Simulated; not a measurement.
# I6Y2, PBE: a self-consistent calculation at fixed positions

Program: an electronic-structure code (development build), plane waves with its own PAW datasets. The cell is disordered. It was generated, and needn't be a real material.

## Input

Lengths are in Å, energies in eV and positions fractional. Keys for the starting density, mixing and convergence are left out.

```yaml
crystal:
  lattice:
    - [8.764862, 0.248486, 0.167936]
    - [0.469015, 6.377984, -1.040542]
    - [0.129862, 0.083868, 6.401398]
  atoms:
    - { symbol: I, position: [0.300668, 0.790348, 0.657108] }
    - { symbol: I, position: [0.732696, 0.801402, 0.254149] }
    - { symbol: I, position: [0.173411, 0.667966, 0.168287] }
    - { symbol: I, position: [0.8699, 0.728817, 0.739696] }
    - { symbol: I, position: [0.604514, 0.436321, 0.53276] }
    - { symbol: I, position: [0.902634, 0.341793, 0.030088] }
    - { symbol: "Y", position: [0.00288, 0.164103, 0.497705] }
    - { symbol: "Y", position: [0.390799, 0.13678, 0.132139] }
kpoints:
  mp_grid: { grid: [2, 3, 3], shift: [0.5, 0.5, 0.5] }
magnetization:
  spin_polarized: false
scf:
  occupations: { method: fermi_dirac }
  lower_state_search: "off"
hamiltonian:
  pseudopotentials: { kind: paw }
  xc: pbe
basis:
  ecutwfc: 420
```

## Result

- Free energy: -52776.6088 eV per cell, -6597.0761 eV per atom (its zero depends on the PAW datasets)
- Energy extrapolated to zero smearing: -52776.4959 eV per cell
- Valence electrons: 124
- k-points at the start of the run: 9
- Spin: not polarised

Electrons near each atom are the smooth valence density's integral over a sphere (radii in Å: I 1.40, Y 1.40). The spheres may overlap, only waves up to 11 Å⁻¹ are summed, and the values aren't ionic charges.

| Atom | Electrons |
|---|---|
| I 1 | 15.02 |
| I 2 | 15.01 |
| I 3 | 15.02 |
| I 4 | 15.02 |
| I 5 | 15.03 |
| I 6 | 15.04 |
| Y 7 | 8.51 |
| Y 8 | 8.51 |

Long-wave Fourier components of the smooth valence density, as the integral over the cell of the density times exp(-iG·r), in electrons:

| h k l | d, Å | Re | Im |
|---|---|---|---|
| 1 0 0 | 8.715 | 14.1 | 10.8 |
| 0 1 0 | 6.375 | -12.5 | 24.2 |
| 0 0 1 | 6.325 | -5.15 | -6.82 |
| 1 1 0 | 5.421 | 4.76 | -7.92 |
| 1 0 1 | 5.258 | 15.5 | -1.75 |
| 1 0 -1 | 4.991 | 15.2 | -5.09 |
| 1 -1 0 | 4.907 | -8.52 | -11.5 |
| 0 1 -1 | 4.872 | 6.00 | -3.69 |
| 2 0 0 | 4.358 | -15.2 | 13.4 |
| 1 1 -1 | 4.322 | -31.0 | -6.75 |
| 1 -1 1 | 4.187 | -8.40 | 6.00 |
| 0 1 1 | 4.185 | -6.93 | -7.59 |
| 1 1 1 | 3.937 | -11.1 | 17.5 |
| 2 1 0 | 3.786 | -2.03 | -25.4 |

This state isn't known to be the ground state.
